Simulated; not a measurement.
# Ti2F2S6, r2SCAN: a self-consistent calculation at fixed positions

Program: an electronic-structure code (development build), plane waves with its own PAW datasets. The cell is a known structure type with other elements put in, then strained and with its atoms displaced. It was generated, and needn't be a real material.

## Input

Lengths are in Å, energies in eV and positions fractional. Keys for the starting density, mixing and convergence are left out.

```yaml
crystal:
  lattice:
    - [5.484943, 3.483446, -0.005481]
    - [5.535749, -3.564041, -0.007816]
    - [3.769729, -0.029291, -5.366238]
  atoms:
    - { symbol: Ti, position: [0.234294, 0.750233, 0.009071] }
    - { symbol: Ti, position: [0.746772, 0.245086, 0.006268] }
    - { symbol: F, position: [0.158091, 0.13653, 0.409204] }
    - { symbol: F, position: [0.85355, 0.846134, 0.579971] }
    - { symbol: S, position: [0.777424, 0.236518, 0.505504] }
    - { symbol: S, position: [0.22951, 0.778214, 0.489609] }
    - { symbol: S, position: [0.191762, 0.208592, 0.664615] }
    - { symbol: S, position: [0.791349, 0.81445, 0.32822] }
    - { symbol: S, position: [0.307991, 0.307742, 0.07033] }
    - { symbol: S, position: [0.670717, 0.70475, 0.938833] }
kpoints:
  mp_grid: { grid: [3, 3, 4], shift: [0.5, 0.0, 0.0] }
magnetization:
  spin_polarized: false
scf:
  occupations: { method: fermi_dirac }
  lower_state_search: "off"
hamiltonian:
  pseudopotentials: { kind: paw }
  xc: r2scan
basis:
  ecutwfc: 500
```

## Result

- Free energy: -12054.7249 eV per cell, -1205.4725 eV per atom (its zero depends on the PAW datasets)
- Energy extrapolated to zero smearing: -12054.5427 eV per cell
- Valence electrons: 74
- k-points at the start of the run: 19
- Spin: not polarised

Electrons near each atom are the smooth valence density's integral over a sphere (radii in Å: Ti 1.40, F 0.96, S 1.32). The spheres may overlap, only waves up to 11 Å⁻¹ are summed, and the values aren't ionic charges.

| Atom | Electrons |
|---|---|
| Ti 1 | 10.40 |
| Ti 2 | 10.40 |
| F 3 | 6.71 |
| F 4 | 6.68 |
| S 5 | 4.94 |
| S 6 | 4.96 |
| S 7 | 5.09 |
| S 8 | 5.15 |
| S 9 | 5.27 |
| S 10 | 5.16 |

Long-wave Fourier components of the smooth valence density, as its integral over the cell times exp(-iG·r), in electrons:

| h k l | d, Å | Re | Im |
|---|---|---|---|
| 0 1 0 | 5.582 | 9.38 | 0.25 |
| 1 0 0 | 5.520 | 8.42 | -0.28 |
| 0 0 1 | 5.362 | 3.41 | -1.74 |
| 1 1 1 | 5.243 | 12.2 | 0.81 |
| 0 1 1 | 4.822 | -11.7 | -0.86 |
| 1 0 1 | 4.778 | -13.0 | 0.20 |
| 1 1 0 | 4.505 | 10.1 | 0.69 |
| 1 -1 0 | 3.523 | 1.93 | -0.37 |
| 0 1 -1 | 3.320 | -7.74 | 0.56 |
| 1 0 -1 | 3.308 | -6.80 | -0.14 |
| 1 1 2 | 3.278 | 28.3 | 0.09 |
| 1 2 1 | 3.276 | 12.0 | 0.49 |
| 2 1 1 | 3.238 | 11.9 | 0.52 |
| 1 -1 -1 | 2.945 | -15.5 | 0.21 |

This state isn't known to be the ground state.
